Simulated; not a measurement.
# Sm2Sn6, PBE +U: a self-consistent calculation at fixed positions

Program: an electronic-structure code (development build), plane waves with its own PAW datasets. The cell matches entry 1541118 of the Crystallography Open Database, at 0.981 times its volume per atom.

## Input

Lengths are in Å, energies in eV and positions fractional. Keys for the starting density, mixing and convergence are left out.

```yaml
crystal:
  lattice:
    - [4.64735547, 0.0, 0.0]
    - [0.0, 9.29471094, 0.0]
    - [0.0, 0.0, 4.64735547]
  atoms:
    - { symbol: Sm, position: [0.0, 0.0, 0.0], spin: 5.0 }
    - { symbol: Sm, position: [0.0, 0.5, 0.0], spin: -5.0 }
    - { symbol: Sn, position: [0.0, 0.25, 0.5] }
    - { symbol: Sn, position: [0.0, 0.75, 0.5] }
    - { symbol: Sn, position: [0.5, 0.0, 0.5] }
    - { symbol: Sn, position: [0.5, 0.5, 0.5] }
    - { symbol: Sn, position: [0.5, 0.25, 0.0] }
    - { symbol: Sn, position: [0.5, 0.75, 0.0] }
kpoints:
  mp_grid: { grid: [4, 2, 4], shift: [0.5, 0.0, 0.5] }
magnetization:
  spin_polarized: true
scf:
  occupations: { method: fermi_dirac }
hamiltonian:
  pseudopotentials: { kind: paw }
  xc: pbe
  hubbard:
    projectors: all-electron-ortho-atomic
    sites: [{ species: Sm, l: f, u_eff: 4.11 }]
basis:
  ecutwfc: 420
```

## Result

- Free energy: -52636.8574 eV per cell, -6579.6072 eV per atom (its zero depends on the PAW datasets)
- Energy extrapolated to zero smearing: -52636.7875 eV per cell
- Valence electrons: 116
- k-points at the start of the run: 16 (the crystal's symmetry wasn't imposed)
- Spin: collinear
- Total spin moment of the cell: about 0.0 μB

Electrons near each atom are the smooth valence density's integral over a sphere (radii in Å: Sm 1.40, Sn 1.40). The spheres may overlap, only waves up to 11 Å⁻¹ are summed, and the values aren't ionic charges. The spin moments are the program's own, from other spheres that don't overlap.

| Atom | Electrons | Spin moment, μB |
|---|---|---|
| Sm 1 | 13.90 | 5.81 |
| Sm 2 | 13.90 | -5.81 |
| Sn 3 | 12.25 | 0.00 |
| Sn 4 | 12.25 | 0.00 |
| Sn 5 | 12.26 | -0.01 |
| Sn 6 | 12.26 | 0.01 |
| Sn 7 | 12.25 | 0.00 |
| Sn 8 | 12.25 | 0.00 |

Long-wave Fourier components of the smooth valence density, as its integral over the cell times exp(-iG·r), in electrons:

| h k l | d, Å | Re | Im |
|---|---|---|---|
| 0 0 1 | 4.647 | 2.40 | 0.00 |
| 0 2 0 | 4.647 | 2.42 | 0.00 |
| 1 0 0 | 4.647 | 2.40 | 0.00 |
| 0 2 1 | 3.286 | 1.42 | 0.00 |
| 0 2 -1 | 3.286 | 1.41 | 0.00 |
| 1 0 1 | 3.286 | 1.47 | 0.00 |
| 1 0 -1 | 3.286 | 1.46 | 0.00 |
| 1 2 0 | 3.286 | 1.42 | 0.00 |
| 1 -2 0 | 3.286 | 1.41 | 0.00 |
| 1 2 1 | 2.683 | 59.6 | 0.00 |
| 1 2 -1 | 2.683 | 59.6 | 0.00 |
| 1 -2 1 | 2.683 | 59.6 | 0.00 |
| 1 -2 -1 | 2.683 | 59.6 | 0.00 |
| 0 0 2 | 2.324 | 50.7 | 0.00 |

This state isn't known to be the ground state. An open f shell has many self-consistent states, and a run often ends in a higher one.
